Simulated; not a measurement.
# TbO4BrBi2, r2SCAN: a self-consistent calculation at fixed positions

Program: an electronic-structure code (development build), plane waves with its own PAW datasets. The cell is strained, with displaced atoms. It was generated, and needn't be a real material.

## Input

Lengths are in Å, energies in eV and positions fractional. Keys for the starting density, mixing and convergence are left out.

```yaml
crystal:
  lattice:
    - [3.884085, 0.001388, -0.00056]
    - [0.001388, 3.883296, 0.001546]
    - [-0.001321, 0.003648, 9.164938]
  atoms:
    - { symbol: Tb, position: [0.00043, 0.006001, 0.980404] }
    - { symbol: O, position: [0.525567, 0.101647, 0.870798] }
    - { symbol: O, position: [0.989745, 0.483345, 0.83607] }
    - { symbol: O, position: [0.509676, 0.022635, 0.172055] }
    - { symbol: O, position: [0.015523, 0.514562, 0.150193] }
    - { symbol: Br, position: [0.022899, 0.982335, 0.514546] }
    - { symbol: Bi, position: [0.505975, 0.491196, 0.711114] }
    - { symbol: Bi, position: [0.542163, 0.520761, 0.279492] }
kpoints:
  mp_grid: { grid: [5, 5, 2], shift: [0.5, 0.5, 0.0] }
magnetization:
  spin_polarized: false
scf:
  occupations: { method: cold, width: 0.0493 }
hamiltonian:
  pseudopotentials: { kind: paw }
  xc: r2scan
basis:
  ecutwfc: 500
```

## Result

- Free energy: -39845.8067 eV per cell, -4980.7258 eV per atom (its zero depends on the PAW datasets)
- Energy extrapolated to zero smearing: -39845.8067 eV per cell
- Valence electrons: 80
- k-points at the start of the run: 26
- Spin: not polarised

Electrons near each atom are the smooth valence density's integral over a sphere (radii in Å: Tb 1.40, O 0.95, Br 1.40, Bi 1.40). The spheres may overlap, only waves up to 11 Å⁻¹ are summed, and the values aren't ionic charges.

| Atom | Electrons |
|---|---|
| Tb 1 | 16.84 |
| O 2 | 5.77 |
| O 3 | 5.73 |
| O 4 | 5.70 |
| O 5 | 5.68 |
| Br 6 | 6.12 |
| Bi 7 | 12.71 |
| Bi 8 | 12.75 |

Long-wave Fourier components of the smooth valence density, as its integral over the cell times exp(-iG·r), in electrons:

| h k l | d, Å | Re | Im |
|---|---|---|---|
| 0 0 1 | 9.165 | 18.6 | 1.86 |
| 0 0 2 | 4.582 | -8.14 | 2.08 |
| 1 0 0 | 3.884 | -1.30 | 3.23 |
| 0 1 0 | 3.883 | -2.61 | -3.18 |
| 0 1 1 | 3.577 | 16.8 | -3.15 |
| 1 0 -1 | 3.577 | 11.8 | -2.31 |
| 1 0 1 | 3.576 | 14.0 | 3.40 |
| 0 1 -1 | 3.575 | 8.81 | -3.72 |
| 0 0 3 | 3.055 | 0.63 | 8.24 |
| 0 1 2 | 2.964 | 31.2 | 3.20 |
| 1 0 -2 | 2.963 | 28.6 | -4.85 |
| 1 0 2 | 2.962 | 24.9 | -0.63 |
| 0 1 -2 | 2.961 | 26.0 | -3.41 |
| 1 1 0 | 2.747 | 11.3 | 0.89 |

This state isn't known to be the ground state.
